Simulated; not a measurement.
# Cr3B12, PBE: a self-consistent calculation at fixed positions

Program: an electronic-structure code (development build), plane waves with its own PAW datasets. The cell is a slab in vacuum. It was generated, and needn't be a real material.

## Input

Lengths are in Å, energies in eV and positions fractional. Keys for the starting density, mixing and convergence are left out.

```yaml
crystal:
  lattice:
    - [3.963024, 0.0, 0.0]
    - [-1.026355, 3.773507, 0.0]
    - [0.0, 0.0, 17.203002]
  atoms:
    - { symbol: Cr, position: [0.100289, 0.883056, 0.073216] }
    - { symbol: Cr, position: [0.312907, 0.632721, 0.223575] }
    - { symbol: Cr, position: [0.535429, 0.485492, 0.371821] }
    - { symbol: B, position: [0.024583, 0.335927, 0.117807] }
    - { symbol: B, position: [0.224249, 0.118952, 0.275534] }
    - { symbol: B, position: [0.432942, 0.906553, 0.419387] }
    - { symbol: B, position: [0.197142, 0.452073, 0.024318] }
    - { symbol: B, position: [0.422243, 0.264807, 0.170912] }
    - { symbol: B, position: [0.610554, 0.003711, 0.324982] }
    - { symbol: B, position: [0.558794, 0.814476, 0.02369] }
    - { symbol: B, position: [0.755363, 0.594035, 0.170733] }
    - { symbol: B, position: [0.988154, 0.363329, 0.323136] }
    - { symbol: B, position: [0.653564, 0.001533, 0.128595] }
    - { symbol: B, position: [0.891395, 0.779219, 0.273337] }
    - { symbol: B, position: [0.116186, 0.543771, 0.41966] }
kpoints:
  mp_grid: { grid: [5, 5, 1], shift: [0.0, 0.0, 0.0] }
magnetization:
  spin_polarized: false
scf:
  occupations: { method: fermi_dirac }
  lower_state_search: "off"
hamiltonian:
  pseudopotentials: { kind: paw }
  xc: pbe
basis:
  ecutwfc: 420
```

## Result

- Free energy: -11998.2336 eV per cell, -799.8822 eV per atom (its zero depends on the PAW datasets)
- Energy extrapolated to zero smearing: -11998.1957 eV per cell
- Valence electrons: 78
- k-points at the start of the run: 13
- Spin: not polarised

Electrons near each atom are the smooth valence density's integral over a sphere (radii in Å: Cr 1.40, B 1.15). The spheres may overlap, only waves up to 11 Å⁻¹ are summed, and the values aren't ionic charges.

| Atom | Electrons |
|---|---|
| Cr 1 | 14.25 |
| Cr 2 | 14.57 |
| Cr 3 | 14.37 |
| B 4 | 3.41 |
| B 5 | 3.43 |
| B 6 | 2.98 |
| B 7 | 2.87 |
| B 8 | 3.60 |
| B 9 | 3.33 |
| B 10 | 2.72 |
| B 11 | 3.40 |
| B 12 | 3.34 |
| B 13 | 3.31 |
| B 14 | 3.32 |
| B 15 | 3.00 |

Long-wave Fourier components of the smooth valence density, as its integral over the cell times exp(-iG·r), in electrons:

| h k l | d, Å | Re | Im |
|---|---|---|---|
| 0 0 1 | 17.203 | 9.20 | -53.6 |
| 0 0 2 | 8.601 | -8.22 | -2.61 |
| 0 0 3 | 5.734 | 8.52 | -14.3 |
| 0 0 4 | 4.301 | -7.43 | -6.25 |
| 1 0 0 | 3.824 | -5.97 | -14.1 |
| 0 1 0 | 3.773 | -9.73 | 13.4 |
| 1 0 1 | 3.733 | 3.21 | -0.53 |
| 1 0 -1 | 3.733 | 22.6 | -14.3 |
| 0 1 1 | 3.686 | 20.2 | 17.2 |
| 0 1 -1 | 3.686 | 2.99 | -2.95 |
| 1 0 2 | 3.494 | -0.50 | -11.3 |
| 1 0 -2 | 3.494 | 15.2 | 16.7 |
| 0 1 2 | 3.456 | 16.3 | -13.1 |
| 0 1 -2 | 3.456 | 2.67 | 11.7 |

This state isn't known to be the ground state.
